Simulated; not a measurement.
# Na2HF6, a composed functional: a self-consistent calculation at fixed positions

Program: an electronic-structure code (development build), plane waves with its own PAW datasets. The cell is a known structure type with other elements put in, then strained and with its atoms displaced. It was generated, and needn't be a real material.

## Input

Lengths are in Å, energies in eV and positions fractional. Keys for the starting density, mixing and convergence are left out.

```yaml
crystal:
  lattice:
    - [2.703305, 4.439082, 0.134414]
    - [-2.523469, 4.335254, -0.166411]
    - [0.244603, -0.015021, 4.305872]
  atoms:
    - { symbol: Na, position: [0.376352, 0.285205, 0.672614] }
    - { symbol: Na, position: [0.700651, 0.651783, 0.356319] }
    - { symbol: H, position: [0.983244, 0.98406, 0.993772] }
    - { symbol: F, position: [0.114734, 0.163219, 0.254929] }
    - { symbol: F, position: [0.650471, 0.208257, 0.271427] }
    - { symbol: F, position: [0.179391, 0.675717, 0.226527] }
    - { symbol: F, position: [0.312983, 0.842119, 0.786073] }
    - { symbol: F, position: [0.858136, 0.865698, 0.760655] }
    - { symbol: F, position: [0.858598, 0.295132, 0.774466] }
kpoints:
  mp_grid: { grid: [4, 4, 4], shift: [0.5, 0.0, 0.5] }
magnetization:
  spin_polarized: false
scf:
  occupations: { method: fermi_dirac }
  lower_state_search: "off"
hamiltonian:
  pseudopotentials: { kind: paw }
  xc:
    exchange: { pbe: { weight: 1.0, kappa: 0.765, mu: 0.1207 } }
    correlation: pbe
basis:
  ecutwfc: 420
```

## Result

- Free energy: -7746.7716 eV per cell, -860.7524 eV per atom (its zero depends on the PAW datasets)
- Energy extrapolated to zero smearing: -7746.5289 eV per cell
- Valence electrons: 61
- k-points at the start of the run: 32
- Spin: not polarised

Electrons near each atom are the smooth valence density's integral over a sphere (radii in Å: Na 1.40, H 0.66, F 0.96). The spheres may overlap, only waves up to 11 Å⁻¹ are summed, and the values aren't ionic charges.

| Atom | Electrons |
|---|---|
| Na 1 | 8.35 |
| Na 2 | 8.26 |
| H 3 | 0.36 |
| F 4 | 6.46 |
| F 5 | 6.53 |
| F 6 | 6.45 |
| F 7 | 6.49 |
| F 8 | 6.53 |
| F 9 | 6.46 |

Long-wave Fourier components of the smooth valence density, as its integral over the cell times exp(-iG·r), in electrons:

| h k l | d, Å | Re | Im |
|---|---|---|---|
| 1 0 0 | 4.554 | 2.08 | 1.24 |
| 0 1 0 | 4.393 | 2.44 | -3.05 |
| 1 1 0 | 4.384 | 4.84 | 0.03 |
| 0 0 1 | 4.285 | -4.92 | 0.64 |
| 1 0 1 | 3.279 | 6.60 | -4.30 |
| 0 1 -1 | 3.236 | 2.06 | -3.30 |
| 1 1 -1 | 3.081 | 8.36 | 0.22 |
| 1 1 1 | 3.048 | 3.01 | -0.96 |
| 1 0 -1 | 2.983 | 3.16 | -2.01 |
| 0 1 1 | 2.922 | 5.09 | 6.64 |
| 1 -1 0 | 2.599 | 2.17 | -4.24 |
| 2 1 0 | 2.594 | 3.98 | -6.19 |
| 1 2 0 | 2.504 | 3.54 | 0.35 |
| 1 -1 1 | 2.344 | -7.00 | 3.38 |

This state isn't known to be the ground state.
